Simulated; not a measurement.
# ZnAl2Se4, LDA with spin-orbit coupling: a self-consistent calculation at fixed positions

Program: an electronic-structure code (development build), plane waves with its own PAW datasets. The cell matches entry 1537366 of the Crystallography Open Database, at 1.031 times its volume per atom.

## Input

Lengths are in Å, energies in eV and positions fractional. Keys for the starting density, mixing and convergence are left out.

```yaml
crystal:
  lattice:
    - [0.0, 5.559908, 0.0]
    - [5.559908, 0.0, 0.0]
    - [2.779954, 2.779954, -5.50636]
  atoms:
    - { symbol: Zn, position: [0.0, 0.0, 0.0] }
    - { symbol: Al, position: [0.75, 0.25, 0.5] }
    - { symbol: Se, position: [0.38, 0.39, 0.74] }
    - { symbol: Se, position: [0.61, 0.12, 0.26] }
    - { symbol: Se, position: [0.88, 0.87, 0.74] }
    - { symbol: Se, position: [0.13, 0.62, 0.26] }
    - { symbol: Al, position: [0.5, 0.5, 0.0] }
kpoints:
  mp_grid: { grid: [4, 4, 3], shift: [0.0, 0.0, 0.5] }
magnetization:
  noncollinear: true
  spin_orbit: true
scf:
  occupations: { method: fermi_dirac }
hamiltonian:
  pseudopotentials: { kind: paw_fr }
  xc: lda
basis:
  ecutwfc: 420
```

## Result

- Free energy: -25811.3030 eV per cell, -3687.3290 eV per atom (its zero depends on the PAW datasets)
- Energy extrapolated to zero smearing: -25811.3030 eV per cell
- Valence electrons: 82
- k-points at the start of the run: 26
- Spin: spinor wavefunctions, with every site's spin moment under 0.01 μB

Electrons near each atom are the smooth valence density's integral over a sphere (radii in Å: Zn 1.40, Al 1.40, Se 1.40). The spheres may overlap, only waves up to 11 Å⁻¹ are summed, and the values aren't ionic charges.

| Atom | Electrons |
|---|---|
| Zn 1 | 11.33 |
| Al 2 | 2.24 |
| Se 3 | 15.13 |
| Se 4 | 15.13 |
| Se 5 | 15.13 |
| Se 6 | 15.13 |
| Al 7 | 2.27 |

Long-wave Fourier components of the smooth valence density, as its integral over the cell times exp(-iG·r), in electrons:

| h k l | d, Å | Re | Im |
|---|---|---|---|
| 0 0 1 | 5.506 | 6.98 | 0.00 |
| 0 1 0 | 4.963 | 7.54 | -0.24 |
| 0 1 1 | 4.963 | 7.54 | 0.24 |
| 1 0 0 | 4.963 | 7.54 | 0.24 |
| 1 0 1 | 4.963 | 7.54 | -0.24 |
| 1 1 1 | 3.931 | 9.38 | 0.00 |
| 1 -1 0 | 3.931 | 9.38 | 0.00 |
| 1 1 0 | 3.200 | 9.89 | 45.3 |
| 1 1 2 | 3.200 | 9.89 | -45.3 |
| 1 -1 1 | 3.200 | 9.89 | 45.3 |
| 1 -1 -1 | 3.200 | 9.89 | -45.3 |
| 0 1 2 | 3.063 | 9.10 | -1.24 |
| 0 1 -1 | 3.063 | 9.10 | 1.24 |
| 1 0 2 | 3.063 | 9.10 | 1.24 |

This state isn't known to be the ground state.
